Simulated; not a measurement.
# NdSi2Ni3, r2SCAN: a self-consistent calculation at fixed positions

Program: an electronic-structure code (development build), plane waves with its own PAW datasets. The cell is disordered. It was generated, and needn't be a real material.

## Input

Lengths are in Å, energies in eV and positions fractional. Keys for the starting density, mixing and convergence are left out.

```yaml
crystal:
  lattice:
    - [5.262412, 0.708144, 0.395598]
    - [-0.478649, 3.878106, 0.212896]
    - [0.448571, -0.176393, 4.314744]
  atoms:
    - { symbol: Nd, position: [0.019196, 0.948066, 0.417001] }
    - { symbol: Si, position: [0.750318, 0.790877, 0.976322] }
    - { symbol: Si, position: [0.366276, 0.432944, 0.306925] }
    - { symbol: Ni, position: [0.598795, 0.300091, 0.84688] }
    - { symbol: Ni, position: [0.502265, 0.815214, 0.606363] }
    - { symbol: Ni, position: [0.169288, 0.472402, 0.844775] }
kpoints:
  mp_grid: { grid: [4, 5, 4], shift: [0.5, 0.0, 0.0] }
magnetization:
  spin_polarized: false
scf:
  occupations: { method: cold, width: 0.0769 }
  lower_state_search: standard
hamiltonian:
  pseudopotentials: { kind: paw }
  xc: r2scan
basis:
  ecutwfc: 500
```

## Result

- Free energy: -26156.7294 eV per cell, -4359.4549 eV per atom (its zero depends on the PAW datasets)
- Energy extrapolated to zero smearing: -26156.7281 eV per cell
- Valence electrons: 76
- k-points at the start of the run: 40
- Spin: not polarised

Electrons near each atom are the smooth valence density's integral over a sphere (radii in Å: Nd 1.40, Si 1.40, Ni 1.38). The spheres may overlap, only waves up to 11 Å⁻¹ are summed, and the values aren't ionic charges.

| Atom | Electrons |
|---|---|
| Nd 1 | 11.82 |
| Si 2 | 3.86 |
| Si 3 | 3.83 |
| Ni 4 | 18.26 |
| Ni 5 | 18.19 |
| Ni 6 | 17.86 |

Long-wave Fourier components of the smooth valence density, as its integral over the cell times exp(-iG·r), in electrons:

| h k l | d, Å | Re | Im |
|---|---|---|---|
| 1 0 0 | 5.246 | -12.9 | -5.13 |
| 0 0 1 | 4.278 | -1.26 | 29.0 |
| 0 1 0 | 3.913 | -6.64 | 0.79 |
| 1 0 1 | 3.633 | 3.75 | -15.5 |
| 1 1 0 | 3.159 | 2.65 | 9.46 |
| 1 -1 0 | 3.114 | -5.66 | 10.6 |
| 1 0 -1 | 3.069 | 0.83 | 14.7 |
| 0 1 -1 | 2.889 | -23.6 | -5.85 |
| 0 1 1 | 2.885 | -13.3 | -32.0 |
| 1 1 1 | 2.675 | -5.95 | 13.7 |
| 1 -1 1 | 2.650 | -12.8 | -20.1 |
| 2 0 0 | 2.623 | 14.4 | -23.8 |
| 2 0 1 | 2.428 | 2.80 | -8.01 |
| 1 1 -1 | 2.426 | 6.77 | 21.1 |

This state isn't known to be the ground state.
